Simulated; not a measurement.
# TiGa3, a composed functional +U: a self-consistent calculation at fixed positions

Program: an electronic-structure code (development build), plane waves with its own PAW datasets. The cell is strained, with displaced atoms. It was generated, and needn't be a real material.

## Input

Lengths are in Å, energies in eV and positions fractional. Keys for the starting density, mixing and convergence are left out.

```yaml
crystal:
  lattice:
    - [0.006506, 3.810252, 0.00861]
    - [3.809231, 0.006506, 0.007871]
    - [1.898797, 1.898456, -4.382007]
  atoms:
    - { symbol: Ti, position: [0.059135, 0.020109, 0.010871] }
    - { symbol: Ga, position: [0.428518, 0.499792, 0.012594] }
    - { symbol: Ga, position: [0.748637, 0.270542, 0.533481] }
    - { symbol: Ga, position: [0.370913, 0.807194, 0.458411] }
kpoints:
  mp_grid: { grid: [5, 5, 4], shift: [0.0, 0.0, 0.0] }
magnetization:
  spin_polarized: true
scf:
  occupations: { method: fermi_dirac }
hamiltonian:
  pseudopotentials: { kind: paw }
  xc: { exchange: { b88: 0.82, pbe: 0.18 }, correlation: lyp }
  hubbard:
    projectors: all-electron-ortho-atomic
    sites: [{ species: Ti, l: d, u_eff: 4.85 }]
basis:
  ecutwfc: 420
```

## Result

- Free energy: -13873.2296 eV per cell, -3468.3074 eV per atom (its zero depends on the PAW datasets)
- Energy extrapolated to zero smearing: -13873.2088 eV per cell
- Valence electrons: 51
- k-points at the start of the run: 51
- Spin: collinear
- Total spin moment of the cell: about 1.3 μB

Electrons near each atom are the smooth valence density's integral over a sphere (radii in Å: Ti 1.40, Ga 1.40). The spheres may overlap, only waves up to 11 Å⁻¹ are summed, and the values aren't ionic charges. The spin moments are the program's own, from other spheres that don't overlap.

| Atom | Electrons | Spin moment, μB |
|---|---|---|
| Ti 1 | 11.06 | 1.19 |
| Ga 2 | 12.34 | -0.04 |
| Ga 3 | 12.22 | -0.04 |
| Ga 4 | 12.26 | -0.03 |

Eigenvalues of the Hubbard occupation matrices (spin up; spin down):

- Ti 1 3d: 0.12 0.13 0.56 0.70 0.81; 0.10 0.11 0.12 0.17 0.18

Long-wave Fourier components of the smooth valence density, as its integral over the cell times exp(-iG·r), in electrons:

| h k l | d, Å | Re | Im |
|---|---|---|---|
| 0 0 1 | 4.390 | -0.95 | -2.03 |
| 1 0 0 | 3.501 | -8.13 | -4.57 |
| 0 1 0 | 3.500 | 0.47 | -1.58 |
| 1 0 1 | 3.490 | 0.96 | -8.10 |
| 0 1 1 | 3.489 | 0.53 | -1.34 |
| 1 1 1 | 2.699 | -0.10 | 8.78 |
| 1 -1 0 | 2.689 | -2.18 | 4.23 |
| 1 0 -1 | 2.326 | 7.17 | -9.23 |
| 0 1 -1 | 2.325 | -7.13 | 0.47 |
| 0 1 2 | 2.316 | -7.41 | 0.74 |
| 1 0 2 | 2.316 | -1.10 | -5.52 |
| 1 1 0 | 2.305 | 22.9 | -7.22 |
| 1 -1 -1 | 2.293 | 25.5 | 0.76 |
| 1 -1 1 | 2.293 | 27.8 | -0.62 |

This state isn't known to be the ground state.
